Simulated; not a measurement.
# Au2Ga4, PBE: a self-consistent calculation at fixed positions

Program: an electronic-structure code (development build), plane waves with its own PAW datasets. The cell is a known structure type with other elements put in, at an estimated volume. It was generated, and needn't be a real material.

## Input

Lengths are in Å, energies in eV and positions fractional. Keys for the starting density, mixing and convergence are left out.

```yaml
crystal:
  lattice:
    - [-3.078659, 3.078659, 2.636492]
    - [3.078659, -3.078659, 2.636492]
    - [3.078659, 3.078659, -2.636492]
  atoms:
    - { symbol: Au, position: [0.25, 0.25, 0.0] }
    - { symbol: Au, position: [0.75, 0.75, 0.0] }
    - { symbol: Ga, position: [0.6656, 0.1656, 0.8312] }
    - { symbol: Ga, position: [0.1656, 0.3344, 0.5] }
    - { symbol: Ga, position: [0.3344, 0.8344, 0.1688] }
    - { symbol: Ga, position: [0.8344, 0.6656, 0.5] }
kpoints:
  mp_grid: { grid: [5, 5, 4], shift: [0.5, 0.5, 0.0] }
magnetization:
  spin_polarized: false
scf:
  occupations: { method: fermi_dirac }
  lower_state_search: "off"
hamiltonian:
  pseudopotentials: { kind: paw }
  xc: pbe
basis:
  ecutwfc: 420
```

## Result

- Free energy: -41430.4354 eV per cell, -6905.0726 eV per atom (its zero depends on the PAW datasets)
- Energy extrapolated to zero smearing: -41430.3974 eV per cell
- Valence electrons: 90
- k-points at the start of the run: 33
- Spin: not polarised

Electrons near each atom are the smooth valence density's integral over a sphere (radii in Å: Au 1.40, Ga 1.40). The spheres may overlap, only waves up to 11 Å⁻¹ are summed, and the values aren't ionic charges.

| Atom | Electrons |
|---|---|
| Au 1 | 18.24 |
| Au 2 | 18.24 |
| Ga 3 | 12.08 |
| Ga 4 | 12.07 |
| Ga 5 | 12.08 |
| Ga 6 | 12.07 |

Long-wave Fourier components of the smooth valence density, as the integral over the cell of the density times exp(-iG·r), in electrons:

| h k l | d, Å | Re | Im |
|---|---|---|---|
| 0 0 1 | 4.354 | 18.8 | 0.00 |
| 1 -1 0 | 4.354 | 18.7 | 0.00 |
| 1 -1 1 | 3.079 | 6.03 | 0.00 |
| 1 -1 -1 | 3.079 | 6.03 | 0.00 |
| 1 1 -1 | 2.636 | 13.0 | 0.00 |
| 0 1 1 | 2.441 | 24.1 | 0.00 |
| 0 1 -2 | 2.441 | -24.1 | 0.00 |
| 1 0 1 | 2.441 | -24.1 | 0.00 |
| 1 0 -2 | 2.441 | 24.1 | 0.00 |
| 1 -2 0 | 2.441 | -24.1 | 0.00 |
| 1 -2 1 | 2.441 | 24.1 | 0.00 |
| 2 -1 0 | 2.441 | 24.1 | 0.00 |
| 2 -1 -1 | 2.441 | -24.1 | 0.00 |
| 0 2 -1 | 2.255 | -24.7 | 0.00 |

This state isn't known to be the ground state.
